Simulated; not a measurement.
# F6CrHg, PBE: a self-consistent calculation at fixed positions

Program: an electronic-structure code (development build), plane waves with its own PAW datasets. The cell is strained, with displaced atoms. It was generated, and needn't be a real material.

## Input

Lengths are in Å, energies in eV and positions fractional. Keys for the starting density, mixing and convergence are left out.

```yaml
crystal:
  lattice:
    - [5.088496, 0.006094, -0.002542]
    - [-2.53897, 4.399312, 0.010181]
    - [-0.005875, -2.925363, 4.709462]
  atoms:
    - { symbol: F, position: [0.217485, 0.828133, 0.797469] }
    - { symbol: F, position: [0.912897, 0.161037, 0.771937] }
    - { symbol: F, position: [0.608756, 0.547161, 0.782147] }
    - { symbol: F, position: [0.761041, 0.1429, 0.235151] }
    - { symbol: F, position: [0.066094, 0.821281, 0.195897] }
    - { symbol: F, position: [0.39084, 0.464019, 0.221078] }
    - { symbol: Cr, position: [0.009182, 0.011612, 0.996428] }
    - { symbol: Hg, position: [0.48289, 0.001344, 0.507058] }
kpoints:
  mp_grid: { grid: [4, 5, 4], shift: [0.0, 0.5, 0.5] }
magnetization:
  spin_polarized: false
scf:
  occupations: { method: fermi_dirac }
  lower_state_search: "off"
hamiltonian:
  pseudopotentials: { kind: paw }
  xc: pbe
basis:
  ecutwfc: 420
```

## Result

- Free energy: -22039.7199 eV per cell, -2754.9650 eV per atom (its zero depends on the PAW datasets)
- Energy extrapolated to zero smearing: -22039.5461 eV per cell
- Valence electrons: 76
- k-points at the start of the run: 40
- Spin: not polarised

Electrons near each atom are the smooth valence density's integral over a sphere (radii in Å: F 0.96, Cr 1.40, Hg 1.40). The spheres may overlap, only waves up to 11 Å⁻¹ are summed, and the values aren't ionic charges.

| Atom | Electrons |
|---|---|
| F 1 | 6.69 |
| F 2 | 6.69 |
| F 3 | 6.68 |
| F 4 | 6.68 |
| F 5 | 6.69 |
| F 6 | 6.68 |
| Cr 7 | 14.46 |
| Hg 8 | 18.48 |

Long-wave Fourier components of the smooth valence density, as its integral over the cell times exp(-iG·r), in electrons:

| h k l | d, Å | Re | Im |
|---|---|---|---|
| 0 0 1 | 4.715 | 3.15 | 0.96 |
| 1 0 0 | 4.212 | -1.39 | -1.39 |
| 1 -1 0 | 4.206 | -2.14 | -0.97 |
| 0 1 -1 | 4.199 | -1.52 | 1.07 |
| 0 1 0 | 3.744 | 25.4 | 0.45 |
| 1 0 -1 | 3.740 | 26.8 | -0.74 |
| 1 -1 1 | 3.732 | 25.9 | -0.41 |
| 1 -1 -1 | 2.761 | 19.6 | 0.10 |
| 1 0 1 | 2.761 | 20.1 | -0.29 |
| 0 1 -2 | 2.752 | 20.0 | 0.48 |
| 1 1 -1 | 2.545 | 6.30 | -0.21 |
| 2 -1 0 | 2.544 | 2.51 | 1.21 |
| 1 -2 1 | 2.540 | 4.33 | 2.09 |
| 0 1 1 | 2.385 | -4.16 | 1.80 |

This state isn't known to be the ground state.
